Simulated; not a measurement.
# Cd3RbSe2, r2SCAN: a self-consistent calculation at fixed positions

Program: an electronic-structure code (development build), plane waves with its own PAW datasets. The cell is disordered. It was generated, and needn't be a real material.

## Input

Lengths are in Å, energies in eV and positions fractional. Keys for the starting density, mixing and convergence are left out.

```yaml
crystal:
  lattice:
    - [6.092474, 0.147871, 0.336962]
    - [-0.145867, 6.088456, 0.637364]
    - [0.402464, 0.152644, 5.826561]
  atoms:
    - { symbol: Cd, position: [0.985109, 0.263103, 0.232528] }
    - { symbol: Cd, position: [0.837435, 0.768896, 0.196459] }
    - { symbol: Cd, position: [0.124837, 0.579145, 0.737139] }
    - { symbol: Rb, position: [0.606023, 0.204882, 0.790006] }
    - { symbol: Se, position: [0.419756, 0.485381, 0.276955] }
    - { symbol: Se, position: [0.345876, 0.945758, 0.379432] }
kpoints:
  mp_grid: { grid: [3, 3, 3], shift: [0.0, 0.5, 0.0] }
magnetization:
  spin_polarized: false
scf:
  occupations: { method: fermi_dirac }
  lower_state_search: "off"
hamiltonian:
  pseudopotentials: { kind: paw }
  xc: r2scan
total_charge: -1
basis:
  ecutwfc: 500
```

## Result

- Free energy: -39033.1909 eV per cell, -6505.5318 eV per atom (its zero depends on the PAW datasets)
- Energy extrapolated to zero smearing: -39033.1476 eV per cell
- Valence electrons: 102
- k-points at the start of the run: 14
- Spin: not polarised

Electrons near each atom are the smooth valence density's integral over a sphere (radii in Å: Cd 1.40, Rb 1.40, Se 1.40). The spheres may overlap, only waves up to 11 Å⁻¹ are summed, and the values aren't ionic charges.

| Atom | Electrons |
|---|---|
| Cd 1 | 18.66 |
| Cd 2 | 18.63 |
| Cd 3 | 18.63 |
| Rb 4 | 7.47 |
| Se 5 | 14.86 |
| Se 6 | 14.86 |

Long-wave Fourier components of the smooth valence density, as its integral over the cell times exp(-iG·r), in electrons:

| h k l | d, Å | Re | Im |
|---|---|---|---|
| 0 1 0 | 6.073 | -13.8 | 5.12 |
| 1 0 0 | 6.056 | 13.5 | -10.2 |
| 0 0 1 | 5.749 | -4.69 | -34.0 |
| 0 1 1 | 4.471 | -6.10 | -10.3 |
| 1 0 1 | 4.456 | 19.0 | 15.1 |
| 1 -1 0 | 4.310 | -7.13 | 7.84 |
| 1 1 0 | 4.267 | -7.49 | 9.45 |
| 1 0 -1 | 3.932 | 0.99 | 15.3 |
| 0 1 -1 | 3.931 | -3.20 | 7.20 |
| 1 1 1 | 3.762 | -29.4 | 9.74 |
| 1 -1 -1 | 3.452 | 2.31 | 34.7 |
| 1 -1 1 | 3.445 | 16.5 | -29.1 |
| 1 1 -1 | 3.167 | 21.9 | 7.64 |
| 0 2 0 | 3.036 | -3.15 | 0.83 |

This state isn't known to be the ground state.
